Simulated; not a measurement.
# Cl6Si2, PBE: a self-consistent calculation at fixed positions

Program: an electronic-structure code (development build), plane waves with its own PAW datasets. The cell is a known structure type with other elements put in, then strained and with its atoms displaced. It was generated, and needn't be a real material.

## Input

Lengths are in Å, energies in eV and positions fractional. Keys for the starting density, mixing and convergence are left out.

```yaml
crystal:
  lattice:
    - [3.068545, 5.632937, 0.205476]
    - [3.241754, -5.733373, -0.043586]
    - [2.090998, -0.191066, -6.804379]
  atoms:
    - { symbol: Cl, position: [0.716413, 0.719763, 0.760009] }
    - { symbol: Cl, position: [0.271185, 0.248166, 0.257065] }
    - { symbol: Cl, position: [0.433396, 0.10627, 0.76083] }
    - { symbol: Cl, position: [0.88646, 0.577608, 0.236903] }
    - { symbol: Cl, position: [0.581436, 0.907809, 0.271689] }
    - { symbol: Cl, position: [0.096829, 0.383853, 0.795421] }
    - { symbol: Si, position: [0.423395, 0.428874, 0.656523] }
    - { symbol: Si, position: [0.574111, 0.566524, 0.343223] }
kpoints:
  mp_grid: { grid: [4, 4, 3], shift: [0.5, 0.5, 0.5] }
magnetization:
  spin_polarized: false
scf:
  occupations: { method: fermi_dirac }
  lower_state_search: "off"
hamiltonian:
  pseudopotentials: { kind: paw }
  xc: pbe
basis:
  ecutwfc: 420
```

## Result

- Free energy: -7756.7845 eV per cell, -969.5981 eV per atom (its zero depends on the PAW datasets)
- Energy extrapolated to zero smearing: -7756.7845 eV per cell
- Valence electrons: 50
- k-points at the start of the run: 24
- Spin: not polarised

Electrons near each atom are the smooth valence density's integral over a sphere (radii in Å: Cl 1.28, Si 1.40). The spheres may overlap, only waves up to 11 Å⁻¹ are summed, and the values aren't ionic charges.

| Atom | Electrons |
|---|---|
| Cl 1 | 6.22 |
| Cl 2 | 6.19 |
| Cl 3 | 6.20 |
| Cl 4 | 6.25 |
| Cl 5 | 6.17 |
| Cl 6 | 6.23 |
| Si 7 | 3.89 |
| Si 8 | 3.87 |

Long-wave Fourier components of the smooth valence density, as its integral over the cell times exp(-iG·r), in electrons:

| h k l | d, Å | Re | Im |
|---|---|---|---|
| 0 0 1 | 6.851 | -1.41 | -0.12 |
| 1 -1 0 | 5.677 | 7.96 | -0.52 |
| 0 1 0 | 5.398 | -5.52 | -1.72 |
| 1 0 0 | 5.321 | -7.57 | 0.80 |
| 0 1 1 | 4.905 | 3.43 | -1.27 |
| 1 0 1 | 4.718 | 6.18 | -0.97 |
| 1 -1 -1 | 4.473 | -1.02 | -0.57 |
| 1 -1 1 | 4.276 | -3.73 | 0.81 |
| 1 0 -1 | 3.825 | 1.45 | -0.06 |
| 0 1 -1 | 3.788 | -2.26 | -0.34 |
| 0 0 2 | 3.425 | -24.4 | 4.05 |
| 0 1 2 | 3.307 | 1.62 | 0.96 |
| 1 -2 0 | 3.238 | -3.50 | 0.63 |
| 1 0 2 | 3.209 | 3.41 | -1.13 |

This state isn't known to be the ground state.
